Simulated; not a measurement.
# Zn2W2O12Sr4, r2SCAN: a self-consistent calculation at fixed positions

Program: an electronic-structure code (development build), plane waves with its own PAW datasets. The cell is strained, with displaced atoms. It was generated, and needn't be a real material.

## Input

Lengths are in Å, energies in eV and positions fractional. Keys for the starting density, mixing and convergence are left out.

```yaml
crystal:
  lattice:
    - [-3.931241, 7.868149, 3.932537]
    - [3.936782, 0.001767, 3.934544]
    - [3.936417, 3.935596, 0.002132]
  atoms:
    - { symbol: Zn, position: [0.232844, 0.720699, 0.544421] }
    - { symbol: Zn, position: [0.736444, 0.193619, 0.504119] }
    - { symbol: W, position: [0.99785, 0.040977, 0.982874] }
    - { symbol: W, position: [0.507147, 0.513266, 0.964429] }
    - { symbol: O, position: [0.378489, 0.632819, 0.273663] }
    - { symbol: O, position: [0.869433, 0.11335, 0.277506] }
    - { symbol: O, position: [0.130369, 0.863104, 0.236654] }
    - { symbol: O, position: [0.644241, 0.330242, 0.279025] }
    - { symbol: O, position: [0.126797, 0.912366, 0.720904] }
    - { symbol: O, position: [0.648249, 0.392061, 0.716865] }
    - { symbol: O, position: [0.366378, 0.660119, 0.674479] }
    - { symbol: O, position: [0.8681, 0.149011, 0.734272] }
    - { symbol: O, position: [0.138141, 0.41393, 0.696006] }
    - { symbol: O, position: [0.616962, 0.887515, 0.761132] }
    - { symbol: O, position: [0.355752, 0.080493, 0.312419] }
    - { symbol: O, position: [0.864492, 0.521776, 0.287415] }
    - { symbol: Sr, position: [0.146132, 0.380274, 0.220505] }
    - { symbol: Sr, position: [0.617996, 0.877531, 0.248504] }
    - { symbol: Sr, position: [0.384127, 0.12022, 0.731635] }
    - { symbol: Sr, position: [0.888636, 0.625032, 0.742891] }
kpoints:
  mp_grid: { grid: [2, 4, 4], shift: [0.5, 0.5, 0.0] }
magnetization:
  spin_polarized: false
scf:
  occupations: { method: fermi_dirac }
  lower_state_search: "off"
hamiltonian:
  pseudopotentials: { kind: paw }
  xc: r2scan
basis:
  ecutwfc: 500
```

## Result

- Free energy: -48495.0393 eV per cell, -2424.7520 eV per atom (its zero depends on the PAW datasets)
- Energy extrapolated to zero smearing: -48495.0205 eV per cell
- Valence electrons: 164
- k-points at the start of the run: 16
- Spin: not polarised

Electrons near each atom are the smooth valence density's integral over a sphere (radii in Å: Zn 1.40, W 1.40, O 0.95, Sr 1.40). The spheres may overlap, only waves up to 11 Å⁻¹ are summed, and the values aren't ionic charges.

| Atom | Electrons |
|---|---|
| Zn 1 | 14.46 |
| Zn 2 | 14.61 |
| W 3 | 12.57 |
| W 4 | 12.32 |
| O 5 | 5.67 |
| O 6 | 5.81 |
| O 7 | 5.70 |
| O 8 | 5.83 |
| O 9 | 5.75 |
| O 10 | 5.68 |
| O 11 | 5.83 |
| O 12 | 5.70 |
| O 13 | 5.90 |
| O 14 | 5.88 |
| O 15 | 5.67 |
| O 16 | 5.65 |
| Sr 17 | 8.04 |
| Sr 18 | 8.06 |
| Sr 19 | 8.05 |
| Sr 20 | 8.05 |

Long-wave Fourier components of the smooth valence density, as its integral over the cell times exp(-iG·r), in electrons:

| h k l | d, Å | Re | Im |
|---|---|---|---|
| 1 0 0 | 9.082 | -0.23 | -0.24 |
| 0 1 1 | 4.748 | -4.40 | -1.70 |
| 1 0 1 | 4.745 | 3.99 | 1.97 |
| 0 1 0 | 4.744 | 2.24 | -2.69 |
| 1 1 1 | 4.545 | -4.18 | -5.04 |
| 1 -1 0 | 4.543 | -10.3 | 7.28 |
| 0 0 1 | 4.542 | -11.7 | 5.68 |
| 2 0 0 | 4.541 | -5.63 | -3.96 |
| 1 -1 -1 | 3.935 | 32.5 | -0.80 |
| 2 0 1 | 3.934 | 34.2 | 0.76 |
| 1 1 0 | 3.933 | 33.3 | -1.43 |
| 2 1 1 | 3.611 | 4.48 | -1.85 |
| 2 -1 0 | 3.610 | -0.31 | -3.17 |
| 1 0 -1 | 3.609 | 0.24 | 1.73 |

This state isn't known to be the ground state.
